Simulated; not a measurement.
# LiBa2OsO6, a composed functional: a self-consistent calculation at fixed positions

Program: an electronic-structure code (development build), plane waves with its own PAW datasets. The cell is strained, with displaced atoms. It was generated, and needn't be a real material.

## Input

Lengths are in Å, energies in eV and positions fractional. Keys for the starting density, mixing and convergence are left out.

```yaml
crystal:
  lattice:
    - [0.161998, 3.871688, 3.970695]
    - [4.214228, 0.042522, 4.090172]
    - [4.132016, 3.908952, 0.124733]
  atoms:
    - { symbol: Li, position: [0.498506, 0.477563, 0.534912] }
    - { symbol: Ba, position: [0.230952, 0.279757, 0.231317] }
    - { symbol: Ba, position: [0.739411, 0.742543, 0.754703] }
    - { symbol: Os, position: [0.989041, 0.994171, 0.017155] }
    - { symbol: O, position: [0.749163, 0.245271, 0.262708] }
    - { symbol: O, position: [0.23975, 0.749524, 0.246662] }
    - { symbol: O, position: [0.206335, 0.790553, 0.765314] }
    - { symbol: O, position: [0.740856, 0.261709, 0.75272] }
    - { symbol: O, position: [0.212688, 0.224768, 0.790756] }
    - { symbol: O, position: [0.807392, 0.762641, 0.207187] }
kpoints:
  mp_grid: { grid: [2, 2, 2], shift: [0, 0, 0] }
magnetization:
  spin_polarized: false
scf:
  occupations: { method: gaussian, width: 0.088 }
hamiltonian:
  pseudopotentials: { kind: paw }
  xc: { preset: r2scan0, exx: 0.17 }
total_charge: -2
basis:
  ecutwfc: 500
```

## Result

The hybrid ran on the mesh above. Its free energy and density were then corrected to a 4×4×4 mesh, by adding the change that an r2SCAN run showed between the two meshes.

- Free energy: -26919.5006 eV per cell, -2691.9501 eV per atom (its zero depends on the PAW datasets)
- Valence electrons: 77
- k-points at the start of the run: 8
- Spin: not polarised

Electrons near each atom are the smooth valence density's integral over a sphere (radii in Å: Li 1.40, Ba 1.40, Os 1.40, O 0.95). The spheres may overlap, only waves up to 11 Å⁻¹ are summed, and the values aren't ionic charges.

| Atom | Electrons |
|---|---|
| Li 1 | 3.78 |
| Ba 2 | 7.54 |
| Ba 3 | 7.52 |
| Os 4 | 17.09 |
| O 5 | 5.79 |
| O 6 | 5.88 |
| O 7 | 5.88 |
| O 8 | 5.84 |
| O 9 | 5.91 |
| O 10 | 6.06 |

Long-wave Fourier components of the smooth valence density, as its integral over the cell times exp(-iG·r), in electrons:

| h k l | d, Å | Re | Im |
|---|---|---|---|
| 1 1 1 | 4.710 | 12.6 | 0.06 |
| 0 1 0 | 4.643 | 10.8 | -0.03 |
| 0 0 1 | 4.524 | 13.6 | -0.69 |
| 1 0 0 | 4.468 | 14.5 | 0.82 |
| 0 1 1 | 4.086 | 13.3 | 1.51 |
| 1 1 0 | 3.963 | 14.6 | 2.04 |
| 1 0 1 | 3.869 | 13.2 | -2.95 |
| 1 2 1 | 2.935 | 8.67 | 1.70 |
| 1 1 2 | 2.838 | 7.39 | 0.18 |
| 1 -1 0 | 2.781 | 7.32 | -2.85 |
| 2 1 1 | 2.769 | 7.89 | 1.90 |
| 0 1 -1 | 2.768 | 7.37 | 1.03 |
| 1 0 -1 | 2.762 | 8.50 | 1.22 |
| 1 2 2 | 2.501 | 5.09 | -0.01 |

This state isn't known to be the ground state.
